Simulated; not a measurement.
# Ti2N2Br2, revPBE0: a self-consistent calculation at fixed positions

Program: an electronic-structure code (development build), plane waves with its own PAW datasets. The cell is strained, with displaced atoms. It was generated, and needn't be a real material.

## Input

Lengths are in Å, energies in eV and positions fractional. Keys for the starting density, mixing and convergence are left out.

```yaml
crystal:
  lattice:
    - [3.83943, 0.003051, 0.000542]
    - [0.002602, 3.27033, 0.002707]
    - [0.00115, 0.006736, 8.153935]
  atoms:
    - { symbol: Ti, position: [0.978513, 0.512222, 0.078385], spin: 1.0 }
    - { symbol: Ti, position: [0.513567, 0.983096, 0.916966], spin: 1.0 }
    - { symbol: "N", position: [0.98549, 0.989686, 0.936762], spin: 0.0 }
    - { symbol: "N", position: [0.496375, 0.489353, 0.029401], spin: 0.0 }
    - { symbol: Br, position: [0.985776, 0.997177, 0.316941], spin: 0.0 }
    - { symbol: Br, position: [0.526179, 0.527204, 0.663122], spin: 0.0 }
kpoints:
  mp_grid: { grid: [3, 3, 1], shift: [0, 0, 0] }
magnetization:
  spin_polarized: true
scf:
  occupations: { method: cold, width: 0.0402 }
hamiltonian:
  pseudopotentials: { kind: paw }
  xc: revpbe0
basis:
  ecutwfc: 420
```

## Result

The hybrid ran on the mesh above. Its free energy and density were then corrected to a 5×6×3 mesh, by adding the change that a revPBE run showed between the two meshes.

- Free energy: -11357.3731 eV per cell, -1892.8955 eV per atom (its zero depends on the PAW datasets)
- Valence electrons: 48
- k-points at the start of the run: 5
- Spin: collinear, with every site's spin moment under 0.01 μB

Electrons near each atom are the smooth valence density's integral over a sphere (radii in Å: Ti 1.40, N 1.02, Br 1.40). The spheres may overlap, only waves up to 11 Å⁻¹ are summed, and the values aren't ionic charges.

| Atom | Electrons |
|---|---|
| Ti 1 | 11.78 |
| Ti 2 | 12.23 |
| N 3 | 5.16 |
| N 4 | 5.25 |
| Br 5 | 6.18 |
| Br 6 | 6.15 |

Long-wave Fourier components of the smooth valence density, as the integral over the cell of the density times exp(-iG·r), in electrons:

| h k l | d, Å | Re | Im |
|---|---|---|---|
| 0 0 1 | 8.154 | 22.4 | 0.96 |
| 0 0 2 | 4.077 | 11.0 | 1.05 |
| 1 0 0 | 3.839 | -0.07 | 3.21 |
| 1 0 1 | 3.474 | -0.01 | -10.4 |
| 1 0 -1 | 3.473 | 0.41 | 13.2 |
| 0 1 0 | 3.270 | 0.02 | 2.06 |
| 0 1 1 | 3.037 | -0.66 | 4.64 |
| 0 1 -1 | 3.034 | 0.63 | -2.89 |
| 1 0 2 | 2.796 | -0.81 | -3.38 |
| 1 0 -2 | 2.795 | -1.20 | 4.63 |
| 0 0 3 | 2.718 | 9.29 | 2.24 |
| 0 1 2 | 2.553 | -1.57 | 17.4 |
| 0 1 -2 | 2.549 | -1.31 | -16.5 |
| 1 1 0 | 2.492 | -2.72 | -0.16 |

This state isn't known to be the ground state. A hybrid can settle in a wrong state on a partly filled d or f shell, so these values are doubtful.
